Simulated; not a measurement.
# I4Bi4, PBE: a self-consistent calculation at fixed positions

Program: an electronic-structure code (development build), plane waves with its own PAW datasets. The cell is strained, with displaced atoms. It was generated, and needn't be a real material.

## Input

Lengths are in Å, energies in eV and positions fractional. Keys for the starting density, mixing and convergence are left out.

```yaml
crystal:
  lattice:
    - [0.008045, 4.259724, 0.113417]
    - [7.314492, -2.1168, 0.224962]
    - [2.884974, -0.249834, -10.418735]
  atoms:
    - { symbol: I, position: [0.991303, 0.711927, 0.60649] }
    - { symbol: I, position: [0.117031, 0.309418, 0.316619] }
    - { symbol: Bi, position: [0.171175, 0.33529, 0.743772] }
    - { symbol: Bi, position: [0.80192, 0.562575, 0.264434] }
    - { symbol: Bi, position: [0.823076, 0.685362, 0.987597] }
    - { symbol: Bi, position: [0.144435, 0.323041, 0.972757] }
    - { symbol: I, position: [0.623683, 0.032512, 0.802613] }
    - { symbol: I, position: [0.495464, 0.950454, 0.206329] }
kpoints:
  mp_grid: { grid: [5, 3, 2], shift: [0.5, 0.0, 0.5] }
magnetization:
  spin_polarized: false
scf:
  occupations: { method: gaussian, width: 0.1792 }
  lower_state_search: "off"
hamiltonian:
  pseudopotentials: { kind: paw }
  xc: pbe
basis:
  ecutwfc: 420
```

## Result

- Free energy: -79635.9660 eV per cell, -9954.4958 eV per atom (its zero depends on the PAW datasets)
- Energy extrapolated to zero smearing: -79635.9648 eV per cell
- Valence electrons: 128
- k-points at the start of the run: 15
- Spin: not polarised

Electrons near each atom are the smooth valence density's integral over a sphere (radii in Å: I 1.40, Bi 1.40). The spheres may overlap, only waves up to 11 Å⁻¹ are summed, and the values aren't ionic charges.

| Atom | Electrons |
|---|---|
| I 1 | 15.03 |
| I 2 | 15.19 |
| Bi 3 | 12.97 |
| Bi 4 | 12.84 |
| Bi 5 | 12.73 |
| Bi 6 | 12.98 |
| I 7 | 15.11 |
| I 8 | 15.04 |

Long-wave Fourier components of the smooth valence density, as the integral over the cell of the density times exp(-iG·r), in electrons:

| h k l | d, Å | Re | Im |
|---|---|---|---|
| 0 0 1 | 10.511 | 16.4 | -1.46 |
| 0 1 0 | 7.128 | -9.36 | -3.53 |
| 0 1 1 | 6.653 | 6.68 | 1.37 |
| 0 1 -1 | 5.355 | 2.17 | -11.2 |
| 0 0 2 | 5.256 | -29.6 | 4.80 |
| 0 1 2 | 4.789 | 14.0 | 13.1 |
| 1 0 0 | 4.096 | 19.4 | 2.44 |
| 1 -1 0 | 4.060 | -3.43 | 9.68 |
| 1 -1 -1 | 3.941 | 8.29 | 7.81 |
| 1 0 1 | 3.839 | -7.06 | 11.8 |
| 0 1 -2 | 3.830 | -34.5 | 16.8 |
| 1 0 -1 | 3.794 | -11.6 | 0.31 |
| 1 -1 1 | 3.650 | -0.37 | 11.1 |
| 0 2 1 | 3.639 | 11.3 | -8.12 |

This state isn't known to be the ground state.
